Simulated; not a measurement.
# NH3, PBE: a self-consistent calculation at fixed positions

Program: an electronic-structure code (development build), plane waves with its own PAW datasets. The system is an isolated atom, molecule or cluster in a periodic box.

## Input

Lengths are in Å, energies in eV and positions fractional. Keys for the starting density, mixing and convergence are left out.

```yaml
crystal:
  lattice:
    - [11.017473, 0.0, 0.0]
    - [0.0, 11.964559, 0.0]
    - [0.0, 0.0, 11.964684]
  atoms:
    - { symbol: "N", position: [0.470906608, 0.510938493, 0.503803822] }
    - { symbol: H, position: [0.529093392, 0.519590629, 0.433626234] }
    - { symbol: H, position: [0.501669116, 0.433630758, 0.523701125] }
    - { symbol: H, position: [0.494044907, 0.566369242, 0.566373766] }
kpoints:
  mp_grid: { grid: [1, 1, 1], shift: [0.0, 0.0, 0.0] }
magnetization:
  spin_polarized: false
scf:
  occupations: { method: fixed }
  lower_state_search: "off"
hamiltonian:
  pseudopotentials: { kind: paw }
  xc: pbe
basis:
  ecutwfc: 420
```

## Result

- Free energy: -432.4960 eV per cell, -108.1240 eV per atom (its zero depends on the PAW datasets)
- Valence electrons: 8
- k-points at the start of the run: 1
- Spin: not polarised

Electrons near each atom are the smooth valence density's integral over a sphere (radii in Å: N 1.02, H 0.66). The spheres may overlap, only waves up to 11 Å⁻¹ are summed, and the values aren't ionic charges.

| Atom | Electrons |
|---|---|
| N 1 | 5.38 |
| H 2 | 0.89 |
| H 3 | 0.98 |
| H 4 | 0.93 |

Long-wave Fourier components of the smooth valence density, as its integral over the cell times exp(-iG·r), in electrons:

| h k l | d, Å | Re | Im |
|---|---|---|---|
| 0 0 1 | 11.965 | -7.64 | 0.23 |
| 0 1 0 | 11.965 | -7.63 | 0.47 |
| 1 0 0 | 11.018 | -7.58 | -0.89 |
| 0 1 1 | 8.460 | 7.25 | -0.62 |
| 0 1 -1 | 8.460 | 7.32 | -0.23 |
| 1 0 1 | 8.105 | 7.30 | 0.64 |
| 1 0 -1 | 8.105 | 7.17 | 1.10 |
| 1 1 0 | 8.105 | 7.29 | 0.42 |
| 1 -1 0 | 8.105 | 7.17 | 1.30 |
| 1 1 1 | 6.710 | -6.99 | -0.24 |
| 1 1 -1 | 6.710 | -6.94 | -0.64 |
| 1 -1 1 | 6.710 | -6.95 | -1.06 |
| 1 -1 -1 | 6.710 | -6.75 | -1.43 |
| 0 0 2 | 5.982 | 6.65 | -0.42 |

This state isn't known to be the ground state.
